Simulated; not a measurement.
# Cs2SbHgCl6, a composed functional: a self-consistent calculation at fixed positions

Program: an electronic-structure code (development build), plane waves with its own PAW datasets. The cell is a known structure type with other elements put in, then strained and with its atoms displaced. It was generated, and needn't be a real material.

## Input

Lengths are in Å, energies in eV and positions fractional. Keys for the starting density, mixing and convergence are left out.

```yaml
crystal:
  lattice:
    - [-0.260985, 5.354651, 5.313113]
    - [5.172418, 0.126506, 4.925622]
    - [5.207557, 5.002299, 0.091367]
  atoms:
    - { symbol: Cs, position: [0.164273, 0.2445, 0.34352] }
    - { symbol: Cs, position: [0.746642, 0.772968, 0.781853] }
    - { symbol: Sb, position: [0.002968, 0.922498, 0.99675] }
    - { symbol: Hg, position: [0.521792, 0.517788, 0.451316] }
    - { symbol: Cl, position: [0.777099, 0.216682, 0.180273] }
    - { symbol: Cl, position: [0.254384, 0.77206, 0.208922] }
    - { symbol: Cl, position: [0.265532, 0.739849, 0.756088] }
    - { symbol: Cl, position: [0.682109, 0.273478, 0.714179] }
    - { symbol: Cl, position: [0.258195, 0.243631, 0.742226] }
    - { symbol: Cl, position: [0.731924, 0.748045, 0.260428] }
kpoints:
  mp_grid: { grid: [3, 3, 3], shift: [0.0, 0.5, 0.0] }
magnetization:
  spin_polarized: false
scf:
  occupations: { method: fermi_dirac }
  lower_state_search: "off"
hamiltonian:
  pseudopotentials: { kind: paw }
  xc: { exchange: r2scan, correlation: pbe }
basis:
  ecutwfc: 500
```

## Result

- Free energy: -38207.5021 eV per cell, -3820.7502 eV per atom (its zero depends on the PAW datasets)
- Energy extrapolated to zero smearing: -38207.4562 eV per cell
- Valence electrons: 95
- k-points at the start of the run: 14
- Spin: not polarised

Electrons near each atom are the smooth valence density's integral over a sphere (radii in Å: Cs 1.40, Sb 1.40, Hg 1.40, Cl 1.28). The spheres may overlap, only waves up to 11 Å⁻¹ are summed, and the values aren't ionic charges.

| Atom | Electrons |
|---|---|
| Cs 1 | 6.71 |
| Cs 2 | 6.71 |
| Sb 3 | 13.17 |
| Hg 4 | 18.89 |
| Cl 5 | 6.29 |
| Cl 6 | 6.30 |
| Cl 7 | 6.38 |
| Cl 8 | 6.48 |
| Cl 9 | 6.26 |
| Cl 10 | 6.52 |

Long-wave Fourier components of the smooth valence density, as its integral over the cell times exp(-iG·r), in electrons:

| h k l | d, Å | Re | Im |
|---|---|---|---|
| 1 0 0 | 6.354 | -4.58 | 2.46 |
| 1 1 1 | 5.951 | -7.50 | 4.99 |
| 0 0 1 | 5.793 | -4.00 | -3.22 |
| 0 1 0 | 5.739 | -4.00 | 7.47 |
| 0 1 1 | 5.311 | 28.8 | 12.1 |
| 1 0 1 | 5.095 | 28.9 | 0.56 |
| 1 1 0 | 5.051 | 26.9 | -1.15 |
| 2 1 1 | 3.765 | 24.0 | 0.36 |
| 1 0 -1 | 3.763 | 20.9 | 0.37 |
| 1 -1 0 | 3.751 | 23.5 | -2.99 |
| 1 1 2 | 3.607 | 23.2 | -1.44 |
| 1 2 1 | 3.565 | 19.2 | 3.71 |
| 0 1 -1 | 3.433 | 20.2 | 3.43 |
| 1 -1 -1 | 3.293 | -11.9 | -1.04 |

This state isn't known to be the ground state.
